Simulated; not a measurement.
# O8Au2La2Ti2, a composed functional: a self-consistent calculation at fixed positions

Program: an electronic-structure code (development build), plane waves with its own PAW datasets. The cell is a known structure type with other elements put in, at an estimated volume. It was generated, and needn't be a real material.

## Input

Lengths are in Å, energies in eV and positions fractional. Keys for the starting density, mixing and convergence are left out.

```yaml
crystal:
  lattice:
    - [3.772346, 0.0, 0.0]
    - [0.0, 3.772346, 0.0]
    - [0.0, 0.0, 13.364587]
  atoms:
    - { symbol: O, position: [0.0, 0.0, 0.241] }
    - { symbol: O, position: [0.5, 0.5, 0.241] }
    - { symbol: O, position: [0.5, 0.5, 0.759] }
    - { symbol: O, position: [0.0, 0.0, 0.759] }
    - { symbol: Au, position: [0.0, 0.5, 0.5806] }
    - { symbol: Au, position: [0.5, 0.0, 0.4194] }
    - { symbol: La, position: [0.0, 0.5, 0.8908] }
    - { symbol: La, position: [0.5, 0.0, 0.1092] }
    - { symbol: Ti, position: [0.0, 0.5, 0.276] }
    - { symbol: Ti, position: [0.5, 0.0, 0.724] }
    - { symbol: O, position: [0.0, 0.5, 0.077] }
    - { symbol: O, position: [0.5, 0.0, 0.923] }
    - { symbol: O, position: [0.0, 0.5, 0.404] }
    - { symbol: O, position: [0.5, 0.0, 0.596] }
kpoints:
  mp_grid: { grid: [5, 5, 2], shift: [0.5, 0.5, 0.5] }
magnetization:
  spin_polarized: false
scf:
  occupations: { method: fermi_dirac }
  lower_state_search: "off"
hamiltonian:
  pseudopotentials: { kind: paw }
  xc: { exchange: pbe, correlation: lda }
basis:
  ecutwfc: 420
```

## Result

- Free energy: -48776.0911 eV per cell, -3484.0065 eV per atom (its zero depends on the PAW datasets)
- Energy extrapolated to zero smearing: -48776.0859 eV per cell
- Valence electrons: 132
- k-points at the start of the run: 6
- Spin: not polarised

Electrons near each atom are the smooth valence density's integral over a sphere (radii in Å: O 0.95, Au 1.40, La 1.40, Ti 1.40). The spheres may overlap, only waves up to 11 Å⁻¹ are summed, and the values aren't ionic charges.

| Atom | Electrons |
|---|---|
| O 1 | 5.79 |
| O 2 | 5.79 |
| O 3 | 5.79 |
| O 4 | 5.79 |
| Au 5 | 17.57 |
| Au 6 | 17.57 |
| La 7 | 8.19 |
| La 8 | 8.19 |
| Ti 9 | 12.38 |
| Ti 10 | 12.38 |
| O 11 | 5.66 |
| O 12 | 5.66 |
| O 13 | 5.69 |
| O 14 | 5.69 |

Long-wave Fourier components of the smooth valence density, as its integral over the cell times exp(-iG·r), in electrons:

| h k l | d, Å | Re | Im |
|---|---|---|---|
| 0 0 1 | 13.365 | -18.0 | 0.00 |
| 0 0 2 | 6.682 | -10.7 | 0.00 |
| 0 0 3 | 4.455 | 1.02 | 0.00 |
| 0 1 1 | 3.631 | 0.00 | 6.59 |
| 0 1 -1 | 3.631 | 0.00 | -6.59 |
| 1 0 1 | 3.631 | 0.00 | -6.59 |
| 1 0 -1 | 3.631 | 0.00 | 6.59 |
| 0 0 4 | 3.341 | 0.47 | 0.00 |
| 0 1 2 | 3.285 | 0.00 | 6.52 |
| 0 1 -2 | 3.285 | 0.00 | -6.52 |
| 1 0 2 | 3.285 | 0.00 | -6.52 |
| 1 0 -2 | 3.285 | 0.00 | 6.52 |
| 0 1 3 | 2.879 | 0.00 | -24.3 |
| 0 1 -3 | 2.879 | 0.00 | 24.3 |

This state isn't known to be the ground state.
